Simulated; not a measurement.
# Rb3F6Er, r2SCAN: a self-consistent calculation at fixed positions

Program: an electronic-structure code (development build), plane waves with its own PAW datasets. The cell is a known structure type with other elements put in, at an estimated volume. It was generated, and needn't be a real material.

## Input

Lengths are in Å, energies in eV and positions fractional. Keys for the starting density, mixing and convergence are left out.

```yaml
crystal:
  lattice:
    - [0.0, 6.497286, 0.0]
    - [6.497286, 0.0, 0.0]
    - [3.248643, 3.248643, -4.691379]
  atoms:
    - { symbol: Rb, position: [0.5, 0.5, 0.0] }
    - { symbol: F, position: [0.21, 0.21, 0.58] }
    - { symbol: F, position: [0.79, 0.79, 0.42] }
    - { symbol: Rb, position: [0.75, 0.25, 0.5] }
    - { symbol: Rb, position: [0.25, 0.75, 0.5] }
    - { symbol: F, position: [0.0, 0.29, 0.0] }
    - { symbol: F, position: [0.29, 0.0, 0.0] }
    - { symbol: F, position: [0.0, 0.71, 0.0] }
    - { symbol: F, position: [0.71, 0.0, 0.0] }
    - { symbol: Er, position: [0.0, 0.0, 0.0] }
kpoints:
  mp_grid: { grid: [4, 4, 4], shift: [0.0, 0.0, 0.0] }
magnetization:
  spin_polarized: false
scf:
  occupations: { method: fermi_dirac }
  lower_state_search: standard
hamiltonian:
  pseudopotentials: { kind: paw }
  xc: r2scan
basis:
  ecutwfc: 500
```

## Result

- Free energy: -26801.2534 eV per cell, -2680.1253 eV per atom (its zero depends on the PAW datasets)
- Energy extrapolated to zero smearing: -26801.1245 eV per cell
- Valence electrons: 91
- k-points at the start of the run: 13
- Spin: not polarised

Electrons near each atom are the smooth valence density's integral over a sphere (radii in Å: Rb 1.40, F 0.96, Er 1.40). The spheres may overlap, only waves up to 11 Å⁻¹ are summed, and the values aren't ionic charges.

| Atom | Electrons |
|---|---|
| Rb 1 | 7.44 |
| F 2 | 6.80 |
| F 3 | 6.80 |
| Rb 4 | 7.48 |
| Rb 5 | 7.48 |
| F 6 | 6.84 |
| F 7 | 6.84 |
| F 8 | 6.84 |
| F 9 | 6.84 |
| Er 10 | 21.76 |

Long-wave Fourier components of the smooth valence density, as its integral over the cell times exp(-iG·r), in electrons:

| h k l | d, Å | Re | Im |
|---|---|---|---|
| 0 1 0 | 5.342 | 25.4 | 0.00 |
| 0 1 1 | 5.342 | 25.4 | 0.00 |
| 1 0 0 | 5.342 | 25.4 | 0.00 |
| 1 0 1 | 5.342 | 25.4 | 0.00 |
| 0 0 1 | 4.691 | 26.3 | 0.00 |
| 1 1 1 | 4.594 | 18.1 | 0.00 |
| 1 -1 0 | 4.594 | 18.1 | 0.00 |
| 1 1 0 | 3.282 | 13.2 | 0.00 |
| 1 1 2 | 3.282 | 13.2 | 0.00 |
| 1 -1 1 | 3.282 | 13.2 | 0.00 |
| 1 -1 -1 | 3.282 | 13.2 | 0.00 |
| 0 2 1 | 3.249 | 42.3 | 0.00 |
| 2 0 1 | 3.249 | 42.3 | 0.00 |
| 0 1 2 | 2.818 | 10.8 | 0.00 |

This state isn't known to be the ground state.
